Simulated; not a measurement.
# Re2Cu2O6, PBEsol +U: a self-consistent calculation at fixed positions

Program: an electronic-structure code (development build), plane waves with its own PAW datasets. The cell is a known structure type with other elements put in, at an estimated volume. It was generated, and needn't be a real material.

## Input

Lengths are in Å, energies in eV and positions fractional. Keys for the starting density, mixing and convergence are left out.

```yaml
crystal:
  lattice:
    - [3.61942276, 3.61942276, 0.0]
    - [3.61942276, -3.61942276, 0.0]
    - [0.0, 0.0, 3.61942276]
  atoms:
    - { symbol: Re, position: [0.0, 0.0, 0.0], spin: 2.0 }
    - { symbol: Re, position: [0.5, 0.5, 0.0], spin: 2.0 }
    - { symbol: Cu, position: [0.0, 0.5, 0.5], spin: 1.0 }
    - { symbol: Cu, position: [0.5, 0.0, 0.5], spin: -1.0 }
    - { symbol: O, position: [0.25, 0.75, 0.5] }
    - { symbol: O, position: [0.75, 0.25, 0.5] }
    - { symbol: O, position: [0.25, 0.25, 0.5] }
    - { symbol: O, position: [0.75, 0.75, 0.5] }
    - { symbol: O, position: [0.0, 0.5, 0.0] }
    - { symbol: O, position: [0.5, 0.0, 0.0] }
kpoints:
  mp_grid: { grid: [4, 4, 5], shift: [0.5, 0.5, 0.0] }
magnetization:
  spin_polarized: true
scf:
  occupations: { method: fermi_dirac }
hamiltonian:
  pseudopotentials: { kind: paw }
  xc: pbesol
  hubbard:
    projectors: all-electron-ortho-atomic
    sites:
      - { species: Cu, l: d, u_eff: 3.36 }
      - { species: Re, l: d, u_eff: 0.83 }
      - { species: O, l: p, u_eff: 0.0 }
    v: [{ species: [Cu, O], l: [d, p], v: 1.4, r_cut: 2.172 }]
basis:
  ecutwfc: 420
```

## Result

- Free energy: -37993.9099 eV per cell, -3799.3910 eV per atom (its zero depends on the PAW datasets)
- Energy extrapolated to zero smearing: -37993.8115 eV per cell
- Valence electrons: 104
- k-points at the start of the run: 9
- Spin: collinear
- Total spin moment of the cell: about 7.7 μB

Electrons near each atom are the smooth valence density's integral over a sphere (radii in Å: Re 1.40, Cu 1.40, O 0.95). The spheres may overlap, only waves up to 11 Å⁻¹ are summed, and the values aren't ionic charges. The spin moments are the program's own, from other spheres that don't overlap.

| Atom | Electrons | Spin moment, μB |
|---|---|---|
| Re 1 | 13.03 | 2.85 |
| Re 2 | 13.03 | 2.85 |
| Cu 3 | 21.20 | 0.21 |
| Cu 4 | 21.21 | -0.12 |
| O 5 | 5.68 | 0.05 |
| O 6 | 5.68 | 0.05 |
| O 7 | 5.68 | 0.05 |
| O 8 | 5.68 | 0.05 |
| O 9 | 5.68 | 0.06 |
| O 10 | 5.68 | 0.02 |

Long-wave Fourier components of the smooth valence density, as its integral over the cell times exp(-iG·r), in electrons:

| h k l | d, Å | Re | Im |
|---|---|---|---|
| 1 1 0 | 3.619 | -21.6 | 0.00 |
| 0 0 1 | 3.619 | -21.6 | 0.00 |
| 1 -1 0 | 3.619 | -21.6 | 0.00 |
| 0 2 0 | 2.559 | 32.3 | 0.00 |
| 1 1 1 | 2.559 | 32.3 | 0.00 |
| 1 1 -1 | 2.559 | 32.3 | 0.00 |
| 1 -1 1 | 2.559 | 32.3 | 0.00 |
| 1 -1 -1 | 2.559 | 32.3 | 0.00 |
| 2 0 0 | 2.559 | 32.3 | 0.00 |
| 0 2 1 | 2.090 | 5.57 | 0.00 |
| 0 2 -1 | 2.090 | 5.57 | 0.00 |
| 2 0 1 | 2.090 | 5.57 | 0.00 |
| 2 0 -1 | 2.090 | 5.57 | 0.00 |
| 2 2 0 | 1.810 | 43.9 | 0.00 |

This state isn't known to be the ground state.
